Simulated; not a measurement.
# Pb10C6, r2SCAN: a self-consistent calculation at fixed positions

Program: an electronic-structure code (development build), plane waves with its own PAW datasets. The cell is a slab in vacuum. It was generated, and needn't be a real material.

## Input

Lengths are in Å, energies in eV and positions fractional. Keys for the starting density, mixing and convergence are left out.

```yaml
crystal:
  lattice:
    - [9.669352, 0.0, 0.0]
    - [0.220245, 9.917703, 0.0]
    - [0.0, 0.0, 20.12711143]
  atoms:
    - { symbol: Pb, position: [0.381348, 0.734126, 0.5454142] }
    - { symbol: Pb, position: [0.282838, 0.236649, 0.52042205] }
    - { symbol: Pb, position: [0.877091, 0.243639, 0.52229117] }
    - { symbol: Pb, position: [0.784879, 0.743715, 0.54679906] }
    - { symbol: Pb, position: [0.084166, 0.436313, 0.51546459] }
    - { symbol: Pb, position: [0.577775, 0.935014, 0.55325679] }
    - { symbol: Pb, position: [0.573456, 0.547515, 0.55424795] }
    - { symbol: Pb, position: [0.084376, 0.046659, 0.51081414] }
    - { symbol: Pb, position: [0.581982, 0.745177, 0.45256152] }
    - { symbol: Pb, position: [0.583906, 0.248152, 0.42231594] }
    - { symbol: C, position: [0.78777, 0.001392, 0.43581891] }
    - { symbol: C, position: [0.376342, 0.502771, 0.4345108] }
    - { symbol: C, position: [0.378034, 0.998226, 0.43886307] }
    - { symbol: C, position: [0.784574, 0.495466, 0.43767479] }
    - { symbol: C, position: [0.087598, 0.745319, 0.48867896] }
    - { symbol: C, position: [0.580762, 0.244791, 0.57768406] }
kpoints:
  mp_grid: { grid: [2, 2, 1], shift: [0.5, 0.0, 0.0] }
magnetization:
  spin_polarized: false
scf:
  occupations: { method: fermi_dirac }
  lower_state_search: "off"
hamiltonian:
  pseudopotentials: { kind: paw }
  xc: r2scan
efield:
  axis: 3
  dipole_correction: true
  amplitude: 0.263
basis:
  ecutwfc: 500
```

## Result

- Free energy: -120671.9781 eV per cell, -7541.9986 eV per atom (its zero depends on the PAW datasets)
- Energy extrapolated to zero smearing: -120671.7146 eV per cell
- Valence electrons: 164
- k-points at the start of the run: 2
- Spin: not polarised

Electrons near each atom are the smooth valence density's integral over a sphere (radii in Å: Pb 1.40, C 1.06). The spheres may overlap, only waves up to 11 Å⁻¹ are summed, and the values aren't ionic charges.

| Atom | Electrons |
|---|---|
| Pb 1 | 12.18 |
| Pb 2 | 12.04 |
| Pb 3 | 12.00 |
| Pb 4 | 12.10 |
| Pb 5 | 11.99 |
| Pb 6 | 12.12 |
| Pb 7 | 12.13 |
| Pb 8 | 11.99 |
| Pb 9 | 12.22 |
| Pb 10 | 11.78 |
| C 11 | 2.96 |
| C 12 | 2.96 |
| C 13 | 2.98 |
| C 14 | 2.97 |
| C 15 | 2.94 |
| C 16 | 2.98 |

Long-wave Fourier components of the smooth valence density, as its integral over the cell times exp(-iG·r), in electrons:

| h k l | d, Å | Re | Im |
|---|---|---|---|
| 0 0 1 | 20.127 | -154 | 7.60 |
| 0 0 2 | 10.064 | 128 | -15.1 |
| 0 1 0 | 9.918 | -0.45 | 0.24 |
| 1 0 0 | 9.667 | -27.1 | 13.9 |
| 0 1 1 | 8.896 | -5.80 | -0.95 |
| 0 1 -1 | 8.896 | 6.39 | 0.38 |
| 1 0 1 | 8.714 | 23.9 | -10.1 |
| 1 0 -1 | 8.714 | 21.9 | -12.9 |
| 0 1 2 | 7.064 | 10.4 | 1.40 |
| 0 1 -2 | 7.064 | -10.1 | -1.06 |
| 1 1 0 | 7.001 | -9.16 | -21.4 |
| 1 0 2 | 6.972 | -13.1 | 2.74 |
| 1 0 -2 | 6.972 | -9.77 | 7.44 |
| 1 -1 0 | 6.847 | 12.8 | 20.3 |

This state isn't known to be the ground state.
